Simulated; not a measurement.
# Sr2B4Ir4, PBE: a self-consistent calculation at fixed positions

Program: an electronic-structure code (development build), plane waves with its own PAW datasets. The cell is a slab in vacuum. It was generated, and needn't be a real material.

## Input

Lengths are in Å, energies in eV and positions fractional. Keys for the starting density, mixing and convergence are left out.

```yaml
crystal:
  lattice:
    - [5.607453, 0.0, 0.0]
    - [-2.338157, 5.094693, 0.0]
    - [0.0, 0.0, 12.876108]
  atoms:
    - { symbol: Sr, position: [0.777634, 0.813884, 0.162953] }
    - { symbol: Sr, position: [0.284335, 0.796726, 0.363599] }
    - { symbol: B, position: [0.106413, 0.473711, 0.153101] }
    - { symbol: B, position: [0.507237, 0.142488, 0.164531] }
    - { symbol: B, position: [0.994438, 0.121112, 0.367703] }
    - { symbol: B, position: [0.633378, 0.495472, 0.358115] }
    - { symbol: Ir, position: [0.313566, 0.307896, 0.063395] }
    - { symbol: Ir, position: [0.309042, 0.31103, 0.258874] }
    - { symbol: Ir, position: [0.311101, 0.818885, 0.060189] }
    - { symbol: Ir, position: [0.808043, 0.304753, 0.257285] }
kpoints:
  mp_grid: { grid: [4, 4, 1], shift: [0.5, 0.5, 0.0] }
magnetization:
  spin_polarized: false
scf:
  occupations: { method: fermi_dirac }
  lower_state_search: "off"
hamiltonian:
  pseudopotentials: { kind: paw }
  xc: pbe
basis:
  ecutwfc: 420
```

## Result

- Free energy: -55450.4715 eV per cell, -5545.0472 eV per atom (its zero depends on the PAW datasets)
- Energy extrapolated to zero smearing: -55450.4004 eV per cell
- Valence electrons: 100
- k-points at the start of the run: 8
- Spin: not polarised

Electrons near each atom are the smooth valence density's integral over a sphere (radii in Å: Sr 1.40, B 1.15, Ir 1.40). The spheres may overlap, only waves up to 11 Å⁻¹ are summed, and the values aren't ionic charges.

| Atom | Electrons |
|---|---|
| Sr 1 | 8.17 |
| Sr 2 | 8.03 |
| B 3 | 3.13 |
| B 4 | 3.32 |
| B 5 | 2.49 |
| B 6 | 2.60 |
| Ir 7 | 16.07 |
| Ir 8 | 16.41 |
| Ir 9 | 15.95 |
| Ir 10 | 16.45 |

Long-wave Fourier components of the smooth valence density, as its integral over the cell times exp(-iG·r), in electrons:

| h k l | d, Å | Re | Im |
|---|---|---|---|
| 0 0 1 | 12.876 | 27.0 | -69.8 |
| 0 0 2 | 6.438 | -16.3 | -16.9 |
| 1 0 0 | 5.096 | -10.7 | -25.0 |
| 0 1 0 | 5.095 | -5.56 | -16.7 |
| 1 0 1 | 4.739 | -17.1 | -12.9 |
| 1 0 -1 | 4.739 | -0.23 | -21.1 |
| 0 1 1 | 4.737 | -16.8 | 6.85 |
| 0 1 -1 | 4.737 | 19.3 | -6.47 |
| 1 -1 0 | 4.719 | 0.06 | 0.23 |
| 1 -1 1 | 4.431 | 4.56 | -0.38 |
| 1 -1 -1 | 4.431 | 3.19 | 0.73 |
| 0 0 3 | 4.292 | 12.4 | -5.22 |
| 1 0 2 | 3.996 | -13.6 | -12.7 |
| 1 0 -2 | 3.996 | 0.75 | -23.3 |

This state isn't known to be the ground state.
